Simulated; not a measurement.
# Ag2Hg2As2S6, r2SCAN: a self-consistent calculation at fixed positions

Program: an electronic-structure code (development build), plane waves with its own PAW datasets. The cell is a slab in vacuum. It was generated, and needn't be a real material.

## Input

Lengths are in Å, energies in eV and positions fractional. Keys for the starting density, mixing and convergence are left out.

```yaml
crystal:
  lattice:
    - [6.516824, 0.0, 0.0]
    - [-3.231646, 5.673318, 0.0]
    - [0.0, 0.0, 16.173554]
  atoms:
    - { symbol: Ag, position: [0.158446, 0.214578, 0.149404] }
    - { symbol: Ag, position: [0.464594, 0.406365, 0.373676] }
    - { symbol: Hg, position: [0.103142, 0.765114, 0.347465] }
    - { symbol: Hg, position: [0.492902, 0.875924, 0.14246] }
    - { symbol: As, position: [0.827537, 0.537528, 0.145949] }
    - { symbol: As, position: [0.782374, 0.08079, 0.348825] }
    - { symbol: S, position: [0.521155, 0.538887, 0.085472] }
    - { symbol: S, position: [0.76758, 0.769032, 0.29024] }
    - { symbol: S, position: [0.475345, 0.066387, 0.266068] }
    - { symbol: S, position: [0.797632, 0.253147, 0.054614] }
    - { symbol: S, position: [0.122839, 0.874404, 0.076167] }
    - { symbol: S, position: [0.083856, 0.364539, 0.293367] }
kpoints:
  mp_grid: { grid: [3, 3, 1], shift: [0.5, 0.5, 0.0] }
magnetization:
  spin_polarized: false
scf:
  occupations: { method: gaussian, width: 0.0172 }
  lower_state_search: "off"
hamiltonian:
  pseudopotentials: { kind: paw }
  xc: r2scan
basis:
  ecutwfc: 500
```

## Result

- Free energy: -58026.3262 eV per cell, -4835.5272 eV per atom (its zero depends on the PAW datasets)
- Energy extrapolated to zero smearing: -58026.3262 eV per cell
- Valence electrons: 144
- k-points at the start of the run: 5
- Spin: not polarised

Electrons near each atom are the smooth valence density's integral over a sphere (radii in Å: Ag 1.40, Hg 1.40, As 1.40, S 1.32). The spheres may overlap, only waves up to 11 Å⁻¹ are summed, and the values aren't ionic charges.

| Atom | Electrons |
|---|---|
| Ag 1 | 18.04 |
| Ag 2 | 17.86 |
| Hg 3 | 18.58 |
| Hg 4 | 18.66 |
| As 5 | 14.11 |
| As 6 | 14.32 |
| S 7 | 5.37 |
| S 8 | 5.44 |
| S 9 | 5.35 |
| S 10 | 5.20 |
| S 11 | 5.26 |
| S 12 | 5.43 |

Long-wave Fourier components of the smooth valence density, as its integral over the cell times exp(-iG·r), in electrons:

| h k l | d, Å | Re | Im |
|---|---|---|---|
| 0 0 1 | 16.174 | 11.6 | -108 |
| 0 0 2 | 8.087 | -28.8 | -6.14 |
| 0 1 0 | 5.673 | 2.87 | -0.67 |
| 1 0 0 | 5.663 | -1.80 | -1.03 |
| 1 -1 0 | 5.640 | 2.31 | -4.24 |
| 0 0 3 | 5.391 | 8.80 | -39.5 |
| 0 1 1 | 5.354 | 4.01 | -4.47 |
| 0 1 -1 | 5.354 | 2.73 | 3.68 |
| 1 0 1 | 5.345 | -1.71 | 0.71 |
| 1 0 -1 | 5.345 | 1.54 | 0.67 |
| 1 -1 1 | 5.325 | -6.70 | 3.27 |
| 1 -1 -1 | 5.325 | -2.81 | 5.95 |
| 0 1 2 | 4.644 | -7.15 | -5.94 |
| 0 1 -2 | 4.644 | -5.35 | 1.43 |

This state isn't known to be the ground state.
